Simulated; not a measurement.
# PtSc, a composed functional: a self-consistent calculation at fixed positions

Program: an electronic-structure code (development build), plane waves with its own PAW datasets. The cell matches entry 1523662 of the Crystallography Open Database, at 1.015 times its volume per atom.

## Input

Lengths are in Å, energies in eV and positions fractional. Keys for the starting density, mixing and convergence are left out.

```yaml
crystal:
  lattice:
    - [3.284348, 0.0, 0.0]
    - [0.0, 3.284348, 0.0]
    - [0.0, 0.0, 3.284348]
  atoms:
    - { symbol: Pt, position: [0.0, 0.0, 0.0] }
    - { symbol: Sc, position: [0.5, 0.5, 0.5] }
kpoints:
  mp_grid: { grid: [3, 3, 3], shift: [0, 0, 0] }
magnetization:
  spin_polarized: false
scf:
  occupations: { method: gaussian, width: 0.0937 }
hamiltonian:
  pseudopotentials: { kind: paw }
  xc: { preset: r2scan0, exx: 0.112 }
basis:
  ecutwfc: 500
```

## Result

The hybrid ran on the mesh above. Its free energy and density were then corrected to a 6×6×6 mesh, by adding the change that an r2SCAN run showed between the two meshes.

- Free energy: -14678.1655 eV per cell, -7339.0827 eV per atom (its zero depends on the PAW datasets)
- Valence electrons: 29
- k-points at the start of the run: 4
- Spin: not polarised

Electrons near each atom are the smooth valence density's integral over a sphere (radii in Å: Pt 1.40, Sc 1.40). The spheres may overlap, only waves up to 11 Å⁻¹ are summed, and the values aren't ionic charges.

| Atom | Electrons |
|---|---|
| Pt 1 | 17.10 |
| Sc 2 | 9.57 |

Long-wave Fourier components of the smooth valence density, as its integral over the cell times exp(-iG·r), in electrons:

| h k l | d, Å | Re | Im |
|---|---|---|---|
| 0 0 1 | 3.284 | 5.08 | 0.00 |
| 0 1 0 | 3.284 | 5.08 | 0.00 |
| 1 0 0 | 3.284 | 5.08 | 0.00 |
| 0 1 1 | 2.322 | 12.9 | 0.00 |
| 0 1 -1 | 2.322 | 12.9 | 0.00 |
| 1 0 1 | 2.322 | 12.9 | 0.00 |
| 1 0 -1 | 2.322 | 12.9 | 0.00 |
| 1 1 0 | 2.322 | 12.9 | 0.00 |
| 1 -1 0 | 2.322 | 12.9 | 0.00 |
| 1 1 1 | 1.896 | 1.90 | 0.00 |
| 1 1 -1 | 1.896 | 1.90 | 0.00 |
| 1 -1 1 | 1.896 | 1.90 | 0.00 |
| 1 -1 -1 | 1.896 | 1.90 | 0.00 |
| 0 0 2 | 1.642 | 7.10 | 0.00 |

This state isn't known to be the ground state.
